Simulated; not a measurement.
# ThRu2, r2SCAN: a self-consistent calculation at fixed positions

Program: an electronic-structure code (development build), plane waves with its own PAW datasets. The cell is a known structure type with other elements put in, at an estimated volume. It was generated, and needn't be a real material.

## Input

Lengths are in Å, energies in eV and positions fractional. Keys for the starting density, mixing and convergence are left out.

```yaml
crystal:
  lattice:
    - [0.0, 4.1772224, 0.0]
    - [4.1772224, 0.0, 0.0]
    - [2.0886112, 2.0886112, -5.07717173]
  atoms:
    - { symbol: Th, position: [0.0, 0.0, 0.0] }
    - { symbol: Ru, position: [0.75, 0.25, 0.5] }
    - { symbol: Ru, position: [0.25, 0.75, 0.5] }
kpoints:
  mp_grid: { grid: [5, 5, 4], shift: [0.0, 0.0, 0.5] }
magnetization:
  spin_polarized: false
scf:
  occupations: { method: fermi_dirac }
  lower_state_search: "off"
hamiltonian:
  pseudopotentials: { kind: paw }
  xc: r2scan
basis:
  ecutwfc: 500
```

## Result

- Free energy: -25022.9278 eV per cell, -8340.9759 eV per atom (its zero depends on the PAW datasets)
- Energy extrapolated to zero smearing: -25022.8165 eV per cell
- Valence electrons: 44
- k-points at the start of the run: 30
- Spin: not polarised

Electrons near each atom are the smooth valence density's integral over a sphere (radii in Å: Th 1.40, Ru 1.40). The spheres may overlap, only waves up to 11 Å⁻¹ are summed, and the values aren't ionic charges.

| Atom | Electrons |
|---|---|
| Th 1 | 8.37 |
| Ru 2 | 14.77 |
| Ru 3 | 14.77 |

Long-wave Fourier components of the smooth valence density, as its integral over the cell times exp(-iG·r), in electrons:

| h k l | d, Å | Re | Im |
|---|---|---|---|
| 0 0 1 | 5.077 | -19.0 | 0.00 |
| 0 1 0 | 3.863 | 5.71 | 0.00 |
| 0 1 1 | 3.863 | 5.71 | 0.00 |
| 1 0 0 | 3.863 | 5.71 | 0.00 |
| 1 0 1 | 3.863 | 5.71 | 0.00 |
| 1 1 1 | 2.954 | -15.3 | 0.00 |
| 1 -1 0 | 2.954 | -15.3 | 0.00 |
| 0 1 2 | 2.630 | 2.75 | 0.00 |
| 0 1 -1 | 2.630 | 2.75 | 0.00 |
| 1 0 2 | 2.630 | 2.75 | 0.00 |
| 1 0 -1 | 2.630 | 2.75 | 0.00 |
| 1 1 0 | 2.553 | 18.9 | 0.00 |
| 1 1 2 | 2.553 | 18.9 | 0.00 |
| 1 -1 1 | 2.553 | 18.9 | 0.00 |

This state isn't known to be the ground state.
